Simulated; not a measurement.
# Rb2Cl6Fe2, a composed functional: a self-consistent calculation at fixed positions

Program: an electronic-structure code (development build), plane waves with its own PAW datasets. The cell is a known structure type with other elements put in, at an estimated volume. It was generated, and needn't be a real material.

## Input

Lengths are in Å, energies in eV and positions fractional. Keys for the starting density, mixing and convergence are left out.

```yaml
crystal:
  lattice:
    - [3.586163, 6.211416, 0.0]
    - [-3.586163, 6.211416, 0.0]
    - [0.0, 0.0, 5.978588]
  atoms:
    - { symbol: Rb, position: [0.3333, 0.3334, 0.75] }
    - { symbol: Rb, position: [0.6666, 0.6667, 0.25] }
    - { symbol: Cl, position: [0.15754, 0.15754, 0.25] }
    - { symbol: Cl, position: [0.84246, 0.31508, 0.75] }
    - { symbol: Cl, position: [0.68492, 0.15754, 0.25] }
    - { symbol: Cl, position: [0.84246, 0.84246, 0.75] }
    - { symbol: Cl, position: [0.15754, 0.68492, 0.25] }
    - { symbol: Cl, position: [0.31508, 0.84246, 0.75] }
    - { symbol: Fe, position: [0.0, 0.0, 0.0] }
    - { symbol: Fe, position: [0.0, 0.0, 0.5] }
kpoints:
  mp_grid: { grid: [3, 3, 3], shift: [0.0, 0.0, 0.0] }
magnetization:
  spin_polarized: false
scf:
  occupations: { method: fermi_dirac }
  lower_state_search: "off"
hamiltonian:
  pseudopotentials: { kind: paw }
  xc:
    exchange: { pbe: { weight: 1.0, kappa: 1.201, mu: 0.1526 } }
    correlation: { pbe: { weight: 1.0, beta: 0.0858 } }
basis:
  ecutwfc: 420
```

## Result

- Free energy: -21752.1229 eV per cell, -2175.2123 eV per atom (its zero depends on the PAW datasets)
- Energy extrapolated to zero smearing: -21751.9775 eV per cell
- Valence electrons: 92
- k-points at the start of the run: 8
- Spin: not polarised

Electrons near each atom are the smooth valence density's integral over a sphere (radii in Å: Rb 1.40, Cl 1.28, Fe 1.40). The spheres may overlap, only waves up to 11 Å⁻¹ are summed, and the values aren't ionic charges.

| Atom | Electrons |
|---|---|
| Rb 1 | 7.44 |
| Rb 2 | 7.44 |
| Cl 3 | 6.20 |
| Cl 4 | 6.20 |
| Cl 5 | 6.20 |
| Cl 6 | 6.20 |
| Cl 7 | 6.20 |
| Cl 8 | 6.20 |
| Fe 9 | 15.38 |
| Fe 10 | 15.38 |

Long-wave Fourier components of the smooth valence density, as its integral over the cell times exp(-iG·r), in electrons:

| h k l | d, Å | Re | Im |
|---|---|---|---|
| 0 1 0 | 6.211 | 30.4 | 0.00 |
| 1 0 0 | 6.211 | 30.4 | 0.00 |
| 1 1 0 | 6.211 | 30.4 | 0.00 |
| 0 1 1 | 4.308 | 2.59 | 0.00 |
| 0 1 -1 | 4.308 | -2.59 | 0.00 |
| 1 0 1 | 4.308 | 2.59 | 0.00 |
| 1 0 -1 | 4.308 | -2.59 | 0.00 |
| 1 1 1 | 4.308 | -2.59 | 0.00 |
| 1 1 -1 | 4.308 | 2.59 | 0.00 |
| 1 -1 0 | 3.586 | 26.4 | 0.01 |
| 1 2 0 | 3.586 | 26.4 | 0.00 |
| 2 1 0 | 3.586 | 26.4 | 0.00 |
| 0 2 0 | 3.106 | 7.97 | 0.00 |
| 2 0 0 | 3.106 | 7.97 | 0.00 |

This state isn't known to be the ground state.
